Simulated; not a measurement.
# Li2Lu2N4, a composed functional: a self-consistent calculation at fixed positions

Program: an electronic-structure code (development build), plane waves with its own PAW datasets. The cell is a known structure type with other elements put in, at an estimated volume. It was generated, and needn't be a real material.

## Input

Lengths are in Å, energies in eV and positions fractional. Keys for the starting density, mixing and convergence are left out.

```yaml
crystal:
  lattice:
    - [0.0, 4.390606, 0.0]
    - [4.390606, 0.0, 0.0]
    - [2.195303, 2.195303, -5.52168]
  atoms:
    - { symbol: Li, position: [0.625, 0.375, 0.25] }
    - { symbol: Li, position: [0.375, 0.625, 0.75] }
    - { symbol: Lu, position: [0.875, 0.125, 0.75] }
    - { symbol: Lu, position: [0.125, 0.875, 0.25] }
    - { symbol: "N", position: [0.33425, 0.08425, 0.8315] }
    - { symbol: "N", position: [0.08425, 0.33425, 0.3315] }
    - { symbol: "N", position: [0.66575, 0.91575, 0.1685] }
    - { symbol: "N", position: [0.91575, 0.66575, 0.6685] }
kpoints:
  mp_grid: { grid: [5, 5, 3], shift: [0.5, 0.5, 0.0] }
magnetization:
  spin_polarized: false
scf:
  occupations: { method: fermi_dirac, width: 0.0196 }
  lower_state_search: "off"
hamiltonian:
  pseudopotentials: { kind: paw }
  xc: { exchange: { slater: 0.36, pbe: 0.64 }, correlation: lyp }
basis:
  ecutwfc: 420
```

## Result

- Free energy: -31133.9844 eV per cell, -3891.7480 eV per atom (its zero depends on the PAW datasets)
- Energy extrapolated to zero smearing: -31133.9810 eV per cell
- Valence electrons: 76
- k-points at the start of the run: 24
- Spin: not polarised

Electrons near each atom are the smooth valence density's integral over a sphere (radii in Å: Li 1.40, Lu 1.40, N 1.02). The spheres may overlap, only waves up to 11 Å⁻¹ are summed, and the values aren't ionic charges.

| Atom | Electrons |
|---|---|
| Li 1 | 2.91 |
| Li 2 | 2.91 |
| Lu 3 | 23.26 |
| Lu 4 | 23.26 |
| N 5 | 4.68 |
| N 6 | 4.68 |
| N 7 | 4.68 |
| N 8 | 4.68 |

Long-wave Fourier components of the smooth valence density, as its integral over the cell times exp(-iG·r), in electrons:

| h k l | d, Å | Re | Im |
|---|---|---|---|
| 0 1 0 | 4.080 | 28.0 | 0.00 |
| 0 1 1 | 4.080 | 28.0 | 0.00 |
| 1 0 0 | 4.080 | 28.0 | 0.00 |
| 1 0 1 | 4.080 | -28.0 | 0.00 |
| 0 1 2 | 2.821 | -14.4 | 0.00 |
| 0 1 -1 | 2.821 | -14.4 | 0.00 |
| 1 0 2 | 2.821 | -14.4 | 0.00 |
| 1 0 -1 | 2.821 | 14.4 | 0.00 |
| 0 0 2 | 2.761 | -43.0 | 0.00 |
| 1 1 0 | 2.706 | 24.9 | 0.00 |
| 1 1 2 | 2.706 | -25.0 | 0.00 |
| 1 -1 1 | 2.706 | -24.9 | 0.00 |
| 1 -1 -1 | 2.706 | 24.9 | 0.00 |
| 0 2 1 | 2.195 | 40.0 | 0.00 |

This state isn't known to be the ground state.
